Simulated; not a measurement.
# SmN, PBE +U with spin-orbit coupling: a self-consistent calculation at fixed positions

Program: an electronic-structure code (development build), plane waves with its own PAW datasets. The cell is a known structure type with other elements put in, at an estimated volume. It was generated, and needn't be a real material.

## Input

Lengths are in Å, energies in eV and positions fractional. Keys for the starting density, mixing and convergence are left out.

```yaml
crystal:
  lattice:
    - [0.0, 2.45986182, 2.45986182]
    - [2.45986182, 0.0, 2.45986182]
    - [2.45986182, 2.45986182, 0.0]
  atoms:
    - { symbol: Sm, position: [0.0, 0.0, 0.0] }
    - { symbol: "N", position: [0.5, 0.5, 0.5] }
kpoints:
  mp_grid: { grid: [6, 6, 6], shift: [0.0, 0.0, 0.0] }
magnetization:
  noncollinear: true
  spin_orbit: true
scf:
  occupations: { method: fermi_dirac }
hamiltonian:
  pseudopotentials: { kind: paw_fr }
  xc: pbe
  hubbard:
    projectors: all-electron-ortho-atomic
    sites: [{ species: Sm, l: f, u_eff: 3.88 }]
basis:
  ecutwfc: 420
```

## Result

- Free energy: -8634.4583 eV per cell, -4317.2292 eV per atom (its zero depends on the PAW datasets)
- Energy extrapolated to zero smearing: -8634.4038 eV per cell
- Valence electrons: 21
- k-points at the start of the run: 112 (the crystal's symmetry wasn't imposed)
- Spin: spinor wavefunctions, with every site's spin moment under 0.01 μB

Electrons near each atom are the smooth valence density's integral over a sphere (radii in Å: Sm 1.40, N 1.02). The spheres may overlap, only waves up to 11 Å⁻¹ are summed, and the values aren't ionic charges.

| Atom | Electrons |
|---|---|
| Sm 1 | 13.85 |
| N 2 | 4.84 |

Eigenvalues of the Hubbard occupation matrices (spin and orbital together):

- Sm 1 4f: 0.01 0.01 0.01 0.01 0.02 0.02 0.03 0.03 0.59 0.59 0.98 0.98 0.99 0.99

Long-wave Fourier components of the smooth valence density, as its integral over the cell times exp(-iG·r), in electrons:

| h k l | d, Å | Re | Im |
|---|---|---|---|
| 0 0 1 | 2.840 | 4.85 | 0.00 |
| 0 1 0 | 2.840 | 4.85 | 0.00 |
| 1 0 0 | 2.840 | 4.85 | 0.00 |
| 1 1 1 | 2.840 | 4.84 | 0.00 |
| 0 1 1 | 2.460 | 9.81 | 0.00 |
| 1 0 1 | 2.460 | 9.81 | 0.00 |
| 1 1 0 | 2.460 | 9.81 | 0.00 |
| 0 1 -1 | 1.739 | 5.27 | 0.00 |
| 1 0 -1 | 1.739 | 5.27 | 0.00 |
| 1 1 2 | 1.739 | 5.28 | 0.00 |
| 1 2 1 | 1.739 | 5.28 | 0.00 |
| 1 -1 0 | 1.739 | 5.27 | 0.00 |
| 2 1 1 | 1.739 | 5.28 | 0.00 |
| 0 1 2 | 1.483 | 1.55 | 0.00 |

A later search on this cell and these settings reached a state 2045 meV per atom lower, so the state above isn't the ground state. An open f shell has many self-consistent states, and a run often ends in a higher one.
